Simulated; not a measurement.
# La2Bi2, PBEsol: a self-consistent calculation at fixed positions

Program: an electronic-structure code (development build), plane waves with its own PAW datasets. The cell is strained, with displaced atoms. It was generated, and needn't be a real material.

## Input

Lengths are in Å, energies in eV and positions fractional. Keys for the starting density, mixing and convergence are left out.

```yaml
crystal:
  lattice:
    - [-3.230398, 0.007547, 3.409923]
    - [3.131996, -0.010149, 3.311521]
    - [-0.017696, 6.373156, -0.002602]
  atoms:
    - { symbol: La, position: [0.967192, 0.077897, 0.00581] }
    - { symbol: La, position: [0.498982, 0.52771, 0.514137] }
    - { symbol: Bi, position: [0.103799, 0.993185, 0.5227] }
    - { symbol: Bi, position: [0.462244, 0.494999, 0.983743] }
kpoints:
  mp_grid: { grid: [4, 4, 3], shift: [0.5, 0.0, 0.5] }
magnetization:
  spin_polarized: false
scf:
  occupations: { method: cold, width: 0.2252 }
  lower_state_search: "off"
hamiltonian:
  pseudopotentials: { kind: paw }
  xc: pbesol
basis:
  ecutwfc: 420
```

## Result

- Free energy: -36809.3723 eV per cell, -9202.3431 eV per atom (its zero depends on the PAW datasets)
- Energy extrapolated to zero smearing: -36809.3723 eV per cell
- Valence electrons: 52
- k-points at the start of the run: 24
- Spin: not polarised

Electrons near each atom are the smooth valence density's integral over a sphere (radii in Å: La 1.40, Bi 1.40). The spheres may overlap, only waves up to 11 Å⁻¹ are summed, and the values aren't ionic charges.

| Atom | Electrons |
|---|---|
| La 1 | 8.23 |
| La 2 | 8.32 |
| Bi 3 | 13.15 |
| Bi 4 | 13.14 |

Long-wave Fourier components of the smooth valence density, as its integral over the cell times exp(-iG·r), in electrons:

| h k l | d, Å | Re | Im |
|---|---|---|---|
| 0 0 1 | 6.373 | 0.07 | 3.61 |
| 1 0 0 | 4.690 | -2.18 | -8.26 |
| 0 1 0 | 4.551 | -0.74 | -1.89 |
| 1 0 1 | 3.784 | -5.25 | 4.28 |
| 1 0 -1 | 3.771 | -7.47 | 5.36 |
| 0 1 -1 | 3.712 | -8.98 | -3.96 |
| 0 1 1 | 3.696 | -9.37 | -4.47 |
| 1 1 0 | 3.360 | 25.2 | -4.86 |
| 0 0 2 | 3.187 | 25.1 | -1.76 |
| 1 -1 0 | 3.180 | 22.3 | -0.15 |
| 1 1 -1 | 2.973 | 0.59 | 4.16 |
| 1 1 1 | 2.971 | 1.49 | 7.98 |
| 1 -1 1 | 2.852 | 1.39 | 9.64 |
| 1 -1 -1 | 2.839 | 0.32 | 6.05 |

This state isn't known to be the ground state.
